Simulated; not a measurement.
# PdSn3, a composed functional: a self-consistent calculation at fixed positions

Program: an electronic-structure code (development build), plane waves with its own PAW datasets. The cell matches entry 9009821 of the Crystallography Open Database, at 0.983 times its volume per atom.

## Input

Lengths are in Å, energies in eV and positions fractional. Keys for the starting density, mixing and convergence are left out.

```yaml
crystal:
  lattice:
    - [3.953099, 0.0, 0.0]
    - [0.0, 3.953099, 0.0]
    - [0.0, 0.0, 3.953099]
  atoms:
    - { symbol: Pd, position: [0.0, 0.0, 0.0] }
    - { symbol: Sn, position: [0.0, 0.5, 0.5] }
    - { symbol: Sn, position: [0.5, 0.0, 0.5] }
    - { symbol: Sn, position: [0.5, 0.5, 0.0] }
kpoints:
  mp_grid: { grid: [5, 5, 5], shift: [0.5, 0.5, 0.5] }
magnetization:
  spin_polarized: false
scf:
  occupations: { method: fermi_dirac, width: 0.0161 }
  lower_state_search: "off"
hamiltonian:
  pseudopotentials: { kind: paw }
  xc: { exchange: { rpbe: 0.63, b88: 0.37 }, correlation: lyp }
basis:
  ecutwfc: 420
```

## Result

- Free energy: -25073.6371 eV per cell, -6268.4093 eV per atom (its zero depends on the PAW datasets)
- Energy extrapolated to zero smearing: -25073.6352 eV per cell
- Valence electrons: 60
- k-points at the start of the run: 10
- Spin: not polarised

Electrons near each atom are the smooth valence density's integral over a sphere (radii in Å: Pd 1.40, Sn 1.40). The spheres may overlap, only waves up to 11 Å⁻¹ are summed, and the values aren't ionic charges.

| Atom | Electrons |
|---|---|
| Pd 1 | 17.80 |
| Sn 2 | 12.85 |
| Sn 3 | 12.85 |
| Sn 4 | 12.85 |

Long-wave Fourier components of the smooth valence density, as its integral over the cell times exp(-iG·r), in electrons:

| h k l | d, Å | Re | Im |
|---|---|---|---|
| 0 0 1 | 3.953 | 3.94 | 0.00 |
| 0 1 0 | 3.953 | 3.94 | 0.00 |
| 1 0 0 | 3.953 | 3.94 | 0.00 |
| 0 1 1 | 2.795 | 3.38 | 0.00 |
| 0 1 -1 | 2.795 | 3.38 | 0.00 |
| 1 0 1 | 2.795 | 3.38 | 0.00 |
| 1 0 -1 | 2.795 | 3.38 | 0.00 |
| 1 1 0 | 2.795 | 3.38 | 0.00 |
| 1 -1 0 | 2.795 | 3.38 | 0.00 |
| 1 1 1 | 2.282 | 27.5 | 0.00 |
| 1 1 -1 | 2.282 | 27.5 | 0.00 |
| 1 -1 1 | 2.282 | 27.5 | 0.00 |
| 1 -1 -1 | 2.282 | 27.5 | 0.00 |
| 0 0 2 | 1.976 | 22.5 | 0.00 |

This state isn't known to be the ground state.
